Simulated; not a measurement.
# Pt4As8, PBE: a self-consistent calculation at fixed positions

Program: an electronic-structure code (development build), plane waves with its own PAW datasets. The cell matches entry 9012408 of the Crystallography Open Database, at 0.997 times its volume per atom.

## Input

Lengths are in Å, energies in eV and positions fractional. Keys for the starting density, mixing and convergence are left out.

```yaml
crystal:
  lattice:
    - [5.960743, 0.0, 0.0]
    - [0.0, 5.960743, 0.0]
    - [0.0, 0.0, 5.960743]
  atoms:
    - { symbol: Pt, position: [0.0, 0.0, 0.0] }
    - { symbol: Pt, position: [0.5, 0.0, 0.5] }
    - { symbol: Pt, position: [0.5, 0.5, 0.0] }
    - { symbol: Pt, position: [0.0, 0.5, 0.5] }
    - { symbol: As, position: [0.383, 0.383, 0.383] }
    - { symbol: As, position: [0.117, 0.617, 0.883] }
    - { symbol: As, position: [0.883, 0.117, 0.617] }
    - { symbol: As, position: [0.617, 0.883, 0.117] }
    - { symbol: As, position: [0.617, 0.617, 0.617] }
    - { symbol: As, position: [0.883, 0.383, 0.117] }
    - { symbol: As, position: [0.117, 0.883, 0.383] }
    - { symbol: As, position: [0.383, 0.117, 0.883] }
kpoints:
  mp_grid: { grid: [3, 3, 3], shift: [0.0, 0.0, 0.0] }
magnetization:
  spin_polarized: false
scf:
  occupations: { method: fermi_dirac }
  lower_state_search: "off"
hamiltonian:
  pseudopotentials: { kind: paw }
  xc: pbe
basis:
  ecutwfc: 420
```

## Result

- Free energy: -88947.0061 eV per cell, -7412.2505 eV per atom (its zero depends on the PAW datasets)
- Energy extrapolated to zero smearing: -88946.9940 eV per cell
- Valence electrons: 192
- k-points at the start of the run: 4
- Spin: not polarised

Electrons near each atom are the smooth valence density's integral over a sphere (radii in Å: Pt 1.40, As 1.40). The spheres may overlap, only waves up to 11 Å⁻¹ are summed, and the values aren't ionic charges.

| Atom | Electrons |
|---|---|
| Pt 1 | 17.30 |
| Pt 2 | 17.30 |
| Pt 3 | 17.30 |
| Pt 4 | 17.30 |
| As 5 | 14.30 |
| As 6 | 14.30 |
| As 7 | 14.30 |
| As 8 | 14.30 |
| As 9 | 14.30 |
| As 10 | 14.30 |
| As 11 | 14.30 |
| As 12 | 14.30 |

Long-wave Fourier components of the smooth valence density, as its integral over the cell times exp(-iG·r), in electrons:

| h k l | d, Å | Re | Im |
|---|---|---|---|
| 1 1 1 | 3.441 | 13.0 | 0.00 |
| 1 1 -1 | 3.441 | 13.0 | 0.00 |
| 1 -1 1 | 3.441 | 13.0 | 0.00 |
| 1 -1 -1 | 3.441 | 13.0 | 0.00 |
| 0 0 2 | 2.980 | 51.2 | 0.00 |
| 0 2 0 | 2.980 | 51.2 | 0.00 |
| 2 0 0 | 2.980 | 51.2 | 0.00 |
| 0 2 1 | 2.666 | 49.2 | 0.00 |
| 0 2 -1 | 2.666 | -49.2 | 0.00 |
| 1 0 2 | 2.666 | 49.2 | 0.00 |
| 1 0 -2 | 2.666 | -49.2 | 0.00 |
| 2 1 0 | 2.666 | 49.2 | 0.00 |
| 2 -1 0 | 2.666 | -49.2 | 0.00 |
| 1 1 2 | 2.433 | -34.0 | 0.00 |

This state isn't known to be the ground state.
